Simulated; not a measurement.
# PrMn2Si2, PBE +U: a self-consistent calculation at fixed positions

Program: an electronic-structure code (development build), plane waves with its own PAW datasets. The cell is strained, with displaced atoms. It was generated, and needn't be a real material.

## Input

Lengths are in Å, energies in eV and positions fractional. Keys for the starting density, mixing and convergence are left out.

```yaml
crystal:
  lattice:
    - [-0.062882, 4.060144, 0.010377]
    - [3.928985, -0.062882, -0.073265]
    - [2.029171, 1.985017, -5.42254]
  atoms:
    - { symbol: Pr, position: [0.990275, 0.955607, 0.004306], spin: 2.0 }
    - { symbol: Mn, position: [0.773406, 0.261744, 0.499768], spin: -4.5 }
    - { symbol: Mn, position: [0.287068, 0.734846, 0.479569], spin: 4.5 }
    - { symbol: Si, position: [0.365521, 0.364583, 0.220681] }
    - { symbol: Si, position: [0.617854, 0.598233, 0.777282] }
kpoints:
  mp_grid: { grid: [5, 5, 4], shift: [0.5, 0.5, 0.0] }
magnetization:
  spin_polarized: true
scf:
  occupations: { method: methfessel_paxton, width: 0.1827 }
hamiltonian:
  pseudopotentials: { kind: paw }
  xc: pbe
  hubbard:
    projectors: all-electron-ortho-atomic
    sites:
      - { species: Mn, l: d, u_eff: 2.59 }
      - { species: Pr, l: f, u_eff: 6.31 }
basis:
  ecutwfc: 420
```

## Result

- Free energy: -16002.1417 eV per cell, -3200.4283 eV per atom (its zero depends on the PAW datasets)
- Energy extrapolated to zero smearing: -16002.1398 eV per cell
- Valence electrons: 51
- k-points at the start of the run: 51
- Spin: collinear
- Total spin moment of the cell: about 2.2 μB

Electrons near each atom are the smooth valence density's integral over a sphere (radii in Å: Pr 1.40, Mn 1.40, Si 1.40). The spheres may overlap, only waves up to 11 Å⁻¹ are summed, and the values aren't ionic charges. The spin moments are the program's own, from other spheres that don't overlap.

| Atom | Electrons | Spin moment, μB |
|---|---|---|
| Pr 1 | 10.49 | 2.00 |
| Mn 2 | 14.49 | -3.51 |
| Mn 3 | 14.46 | 3.60 |
| Si 4 | 3.77 | -0.01 |
| Si 5 | 3.66 | 0.01 |

Long-wave Fourier components of the smooth valence density, as its integral over the cell times exp(-iG·r), in electrons:

| h k l | d, Å | Re | Im |
|---|---|---|---|
| 0 0 1 | 5.388 | -15.6 | -1.97 |
| 1 0 0 | 3.803 | 3.83 | 0.52 |
| 1 0 1 | 3.793 | 3.85 | 0.12 |
| 0 1 1 | 3.732 | 7.65 | 1.75 |
| 0 1 0 | 3.646 | 2.33 | 1.64 |
| 1 -1 0 | 2.867 | -12.6 | 2.75 |
| 1 1 1 | 2.779 | -13.1 | 4.08 |
| 0 1 2 | 2.699 | 1.32 | 0.59 |
| 1 0 -1 | 2.696 | 7.63 | -0.04 |
| 0 0 2 | 2.694 | 22.1 | 2.22 |
| 1 0 2 | 2.684 | 6.95 | 0.02 |
| 0 1 -1 | 2.603 | 5.33 | 1.40 |
| 1 -1 -1 | 2.563 | 22.0 | -5.61 |
| 1 -1 1 | 2.501 | 22.3 | -3.47 |

This state isn't known to be the ground state. An open f shell has many self-consistent states, and a run often ends in a higher one.
